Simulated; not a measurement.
# GeSrP2O7, a composed functional: a self-consistent calculation at fixed positions

Program: an electronic-structure code (development build), plane waves with its own PAW datasets. The cell is a crystal's, with a point defect. It was generated, and needn't be a real material.

## Input

Lengths are in Å, energies in eV and positions fractional. Keys for the starting density, mixing and convergence are left out.

```yaml
crystal:
  lattice:
    - [4.008154, 2.573795, 0.038482]
    - [3.998339, -2.558568, 0.022865]
    - [0.473242, -0.021584, -7.081548]
  atoms:
    - { symbol: Ge, position: [0.020763, 0.009254, 0.997175] }
    - { symbol: Sr, position: [0.99128, 0.996564, 0.508785] }
    - { symbol: P, position: [0.356461, 0.351377, 0.796648] }
    - { symbol: P, position: [0.632342, 0.642208, 0.206585] }
    - { symbol: O, position: [0.24254, 0.231624, 0.965291] }
    - { symbol: O, position: [0.774449, 0.766809, 0.042286] }
    - { symbol: O, position: [0.333018, 0.319486, 0.59497] }
    - { symbol: O, position: [0.676616, 0.687034, 0.389206] }
    - { symbol: O, position: [0.71121, 0.224267, 0.810436] }
    - { symbol: O, position: [0.74613, 0.27432, 0.192387] }
    - { symbol: O, position: [0.232609, 0.717479, 0.807476] }
kpoints:
  mp_grid: { grid: [4, 4, 3], shift: [0.5, 0.0, 0.5] }
magnetization:
  spin_polarized: false
scf:
  occupations: { method: cold, width: 0.0119 }
  lower_state_search: "off"
hamiltonian:
  pseudopotentials: { kind: paw }
  xc:
    exchange: { pbe: { weight: 1.0, kappa: 1.02, mu: 0.1522 } }
    correlation: pbe
basis:
  ecutwfc: 420
```

## Result

- Free energy: -13196.9682 eV per cell, -1199.7244 eV per atom (its zero depends on the PAW datasets)
- Energy extrapolated to zero smearing: -13196.9682 eV per cell
- Valence electrons: 76
- k-points at the start of the run: 24
- Spin: not polarised

Electrons near each atom are the smooth valence density's integral over a sphere (radii in Å: Ge 1.40, Sr 1.40, P 1.39, O 0.95). The spheres may overlap, only waves up to 11 Å⁻¹ are summed, and the values aren't ionic charges.

| Atom | Electrons |
|---|---|
| Ge 1 | 14.00 |
| Sr 2 | 7.98 |
| P 3 | 10.28 |
| P 4 | 9.10 |
| O 5 | 6.03 |
| O 6 | 5.90 |
| O 7 | 5.94 |
| O 8 | 6.06 |
| O 9 | 5.95 |
| O 10 | 5.85 |
| O 11 | 5.91 |

Long-wave Fourier components of the smooth valence density, as its integral over the cell times exp(-iG·r), in electrons:

| h k l | d, Å | Re | Im |
|---|---|---|---|
| 0 0 1 | 7.085 | 14.8 | 5.16 |
| 1 0 0 | 4.327 | 9.01 | 4.01 |
| 0 1 0 | 4.310 | 10.1 | -5.48 |
| 1 1 0 | 3.996 | 14.1 | 2.07 |
| 0 1 1 | 3.744 | 14.9 | -1.22 |
| 1 0 1 | 3.737 | 24.1 | 0.16 |
| 1 0 -1 | 3.650 | -7.28 | 0.00 |
| 0 1 -1 | 3.623 | 1.29 | -3.34 |
| 1 1 1 | 3.572 | -7.06 | 3.51 |
| 0 0 2 | 3.542 | 12.5 | 2.81 |
| 1 1 -1 | 3.396 | 16.5 | -6.12 |
| 0 1 2 | 2.788 | 10.1 | 1.85 |
| 1 0 2 | 2.778 | 15.0 | -5.45 |
| 1 1 2 | 2.732 | -0.75 | -0.05 |

This state isn't known to be the ground state.
